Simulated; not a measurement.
# Se2Si2Zr2, PBEsol: a self-consistent calculation at fixed positions

Program: an electronic-structure code (development build), plane waves with its own PAW datasets. The cell is a known structure type with other elements put in, then strained and with its atoms displaced. It was generated, and needn't be a real material.

## Input

Lengths are in Å, energies in eV and positions fractional. Keys for the starting density, mixing and convergence are left out.

```yaml
crystal:
  lattice:
    - [3.6773, 0.016587, 0.014126]
    - [0.016587, 3.665652, -0.042993]
    - [0.032106, -0.097716, 8.396743]
  atoms:
    - { symbol: Se, position: [0.001671, 0.479607, 0.610756] }
    - { symbol: Se, position: [0.481654, 0.028314, 0.374805] }
    - { symbol: Si, position: [0.971028, 0.93846, 0.992837] }
    - { symbol: Si, position: [0.445567, 0.461865, 0.98973] }
    - { symbol: Zr, position: [0.028055, 0.48055, 0.300684] }
    - { symbol: Zr, position: [0.505956, 0.008434, 0.737938] }
kpoints:
  mp_grid: { grid: [5, 5, 2], shift: [0.0, 0.0, 0.5] }
magnetization:
  spin_polarized: false
scf:
  occupations: { method: cold, width: 0.2487 }
  lower_state_search: "off"
hamiltonian:
  pseudopotentials: { kind: paw }
  xc: pbesol
basis:
  ecutwfc: 420
```

## Result

- Free energy: -20354.1262 eV per cell, -3392.3544 eV per atom (its zero depends on the PAW datasets)
- Energy extrapolated to zero smearing: -20354.1105 eV per cell
- Valence electrons: 64
- k-points at the start of the run: 25
- Spin: not polarised

Electrons near each atom are the smooth valence density's integral over a sphere (radii in Å: Se 1.40, Si 1.40, Zr 1.40). The spheres may overlap, only waves up to 11 Å⁻¹ are summed, and the values aren't ionic charges.

| Atom | Electrons |
|---|---|
| Se 1 | 15.25 |
| Se 2 | 15.34 |
| Si 3 | 3.36 |
| Si 4 | 3.38 |
| Zr 5 | 10.16 |
| Zr 6 | 10.07 |

Long-wave Fourier components of the smooth valence density, as the integral over the cell of the density times exp(-iG·r), in electrons:

| h k l | d, Å | Re | Im |
|---|---|---|---|
| 0 0 1 | 8.395 | -19.6 | -0.12 |
| 0 0 2 | 4.197 | -8.03 | 4.28 |
| 1 0 0 | 3.677 | 0.01 | -2.84 |
| 0 1 0 | 3.665 | -0.10 | -4.78 |
| 0 1 -1 | 3.388 | 3.26 | 5.75 |
| 1 0 1 | 3.378 | -4.56 | 3.94 |
| 1 0 -1 | 3.358 | -0.04 | -1.62 |
| 0 1 1 | 3.330 | 1.36 | 0.38 |
| 0 0 3 | 2.798 | 19.6 | -0.09 |
| 0 1 -2 | 2.793 | -3.87 | -15.6 |
| 1 0 2 | 2.777 | 4.68 | -16.2 |
| 1 0 -2 | 2.755 | 1.25 | 16.9 |
| 0 1 2 | 2.729 | -1.94 | 16.8 |
| 1 1 0 | 2.608 | -28.4 | 0.90 |

This state isn't known to be the ground state.
